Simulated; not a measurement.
# NiSnF6As, PBE +U: a self-consistent calculation at fixed positions

Program: an electronic-structure code (development build), plane waves with its own PAW datasets. The cell is a crystal's, with a point defect. It was generated, and needn't be a real material.

## Input

Lengths are in Å, energies in eV and positions fractional. Keys for the starting density, mixing and convergence are left out.

```yaml
crystal:
  lattice:
    - [2.744905, 4.750502, -5.5e-05]
    - [-2.745455, 4.75082, -0.001907]
    - [-2.743623, 1.5827, 4.885246]
  atoms:
    - { symbol: Ni, position: [0.489414, 0.031687, 0.471451] }
    - { symbol: Sn, position: [0.022482, 0.9919, 0.008504] }
    - { symbol: F, position: [0.422917, 0.522102, 0.250385] }
    - { symbol: F, position: [0.01281, 0.194491, 0.211487] }
    - { symbol: F, position: [0.814487, 0.769401, 0.249043] }
    - { symbol: F, position: [0.563386, 0.490549, 0.700294] }
    - { symbol: F, position: [0.98937, 0.811009, 0.76469] }
    - { symbol: F, position: [0.171785, 0.25162, 0.783276] }
    - { symbol: As, position: [0.694214, 0.5972, 0.05192] }
kpoints:
  mp_grid: { grid: [4, 5, 4], shift: [0.0, 0.0, 0.5] }
magnetization:
  spin_polarized: true
scf:
  occupations: { method: cold, width: 0.0236 }
hamiltonian:
  pseudopotentials: { kind: paw }
  xc: pbe
  hubbard:
    projectors: all-electron-ortho-atomic
    sites:
      - { species: Ni, l: d, u_eff: 4.29 }
      - { species: F, l: p, u_eff: 0.0 }
    v: [{ species: [Ni, F], l: [d, p], v: 1.02, r_cut: 2.626 }]
total_charge: -1
basis:
  ecutwfc: 420
```

## Result

- Free energy: -21554.8937 eV per cell, -2394.9882 eV per atom (its zero depends on the PAW datasets)
- Energy extrapolated to zero smearing: -21554.8936 eV per cell
- Valence electrons: 90
- k-points at the start of the run: 40
- Spin: collinear
- Total spin moment of the cell: about -1.9 μB

Electrons near each atom are the smooth valence density's integral over a sphere (radii in Å: Ni 1.38, Sn 1.40, F 0.96, As 1.40). The spheres may overlap, only waves up to 11 Å⁻¹ are summed, and the values aren't ionic charges. The spin moments are the program's own, from other spheres that don't overlap.

| Atom | Electrons | Spin moment, μB |
|---|---|---|
| Ni 1 | 17.01 | -0.97 |
| Sn 2 | 12.77 | -0.01 |
| F 3 | 6.76 | -0.06 |
| F 4 | 6.88 | -0.03 |
| F 5 | 6.72 | -0.06 |
| F 6 | 6.65 | -0.06 |
| F 7 | 6.69 | -0.03 |
| F 8 | 6.74 | -0.02 |
| As 9 | 14.57 | -0.10 |

Long-wave Fourier components of the smooth valence density, as its integral over the cell times exp(-iG·r), in electrons:

| h k l | d, Å | Re | Im |
|---|---|---|---|
| 0 0 1 | 4.886 | 8.34 | -7.19 |
| 1 0 0 | 4.522 | -2.83 | 8.50 |
| 0 1 1 | 4.521 | -7.42 | 7.59 |
| 1 1 0 | 4.520 | -3.77 | -10.2 |
| 0 1 0 | 3.990 | 8.13 | 4.65 |
| 1 0 -1 | 3.988 | 17.0 | 3.86 |
| 1 1 1 | 3.986 | 14.5 | -11.0 |
| 1 0 1 | 2.903 | 28.6 | 10.3 |
| 1 1 -1 | 2.902 | 20.6 | -14.8 |
| 0 1 2 | 2.901 | 22.4 | 12.0 |
| 1 -1 -1 | 2.745 | 19.3 | -0.50 |
| 1 2 1 | 2.744 | 11.6 | 1.99 |
| 2 1 0 | 2.743 | 16.2 | -2.13 |
| 0 1 -1 | 2.496 | -12.6 | 6.57 |

This state isn't known to be the ground state.
